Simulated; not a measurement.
# S2Na2Se2, PBE: a self-consistent calculation at fixed positions

Program: an electronic-structure code (development build), plane waves with its own PAW datasets. The cell is a known structure type with other elements put in, at an estimated volume. It was generated, and needn't be a real material.

## Input

Lengths are in Å, energies in eV and positions fractional. Keys for the starting density, mixing and convergence are left out.

```yaml
crystal:
  lattice:
    - [4.436506, 0.0, 0.0]
    - [0.0, 4.436506, 0.0]
    - [0.0, 0.0, 7.229452]
  atoms:
    - { symbol: S, position: [0.25, 0.25, 0.21] }
    - { symbol: S, position: [0.75, 0.75, 0.79] }
    - { symbol: Na, position: [0.75, 0.25, 0.0] }
    - { symbol: Na, position: [0.25, 0.75, 0.0] }
    - { symbol: Se, position: [0.25, 0.25, 0.65] }
    - { symbol: Se, position: [0.75, 0.75, 0.35] }
kpoints:
  mp_grid: { grid: [4, 4, 3], shift: [0.5, 0.5, 0.0] }
magnetization:
  spin_polarized: false
scf:
  occupations: { method: fermi_dirac, width: 0.051 }
  lower_state_search: "off"
hamiltonian:
  pseudopotentials: { kind: paw }
  xc: pbe
basis:
  ecutwfc: 420
```

## Result

- Free energy: -15713.5838 eV per cell, -2618.9306 eV per atom (its zero depends on the PAW datasets)
- Energy extrapolated to zero smearing: -15713.5534 eV per cell
- Valence electrons: 62
- k-points at the start of the run: 6
- Spin: not polarised

Electrons near each atom are the smooth valence density's integral over a sphere (radii in Å: S 1.32, Na 1.40, Se 1.40). The spheres may overlap, only waves up to 11 Å⁻¹ are summed, and the values aren't ionic charges.

| Atom | Electrons |
|---|---|
| S 1 | 5.04 |
| S 2 | 5.04 |
| Na 3 | 8.41 |
| Na 4 | 8.41 |
| Se 5 | 14.49 |
| Se 6 | 14.49 |

Long-wave Fourier components of the smooth valence density, as its integral over the cell times exp(-iG·r), in electrons:

| h k l | d, Å | Re | Im |
|---|---|---|---|
| 0 0 1 | 7.229 | 1.88 | 0.00 |
| 0 1 1 | 3.781 | 12.9 | 0.00 |
| 0 1 -1 | 3.781 | -12.9 | 0.00 |
| 1 0 1 | 3.781 | 12.9 | 0.00 |
| 1 0 -1 | 3.781 | -12.9 | 0.00 |
| 0 0 2 | 3.615 | 0.84 | 0.00 |
| 1 1 0 | 3.137 | -14.2 | 0.00 |
| 1 -1 0 | 3.137 | 14.2 | 0.00 |
| 1 1 1 | 2.878 | 24.1 | 0.00 |
| 1 1 -1 | 2.878 | 24.1 | 0.00 |
| 1 -1 1 | 2.878 | -24.1 | 0.00 |
| 1 -1 -1 | 2.878 | -24.1 | 0.00 |
| 0 1 2 | 2.802 | -21.8 | 0.00 |
| 0 1 -2 | 2.802 | 21.8 | 0.00 |

This state isn't known to be the ground state.
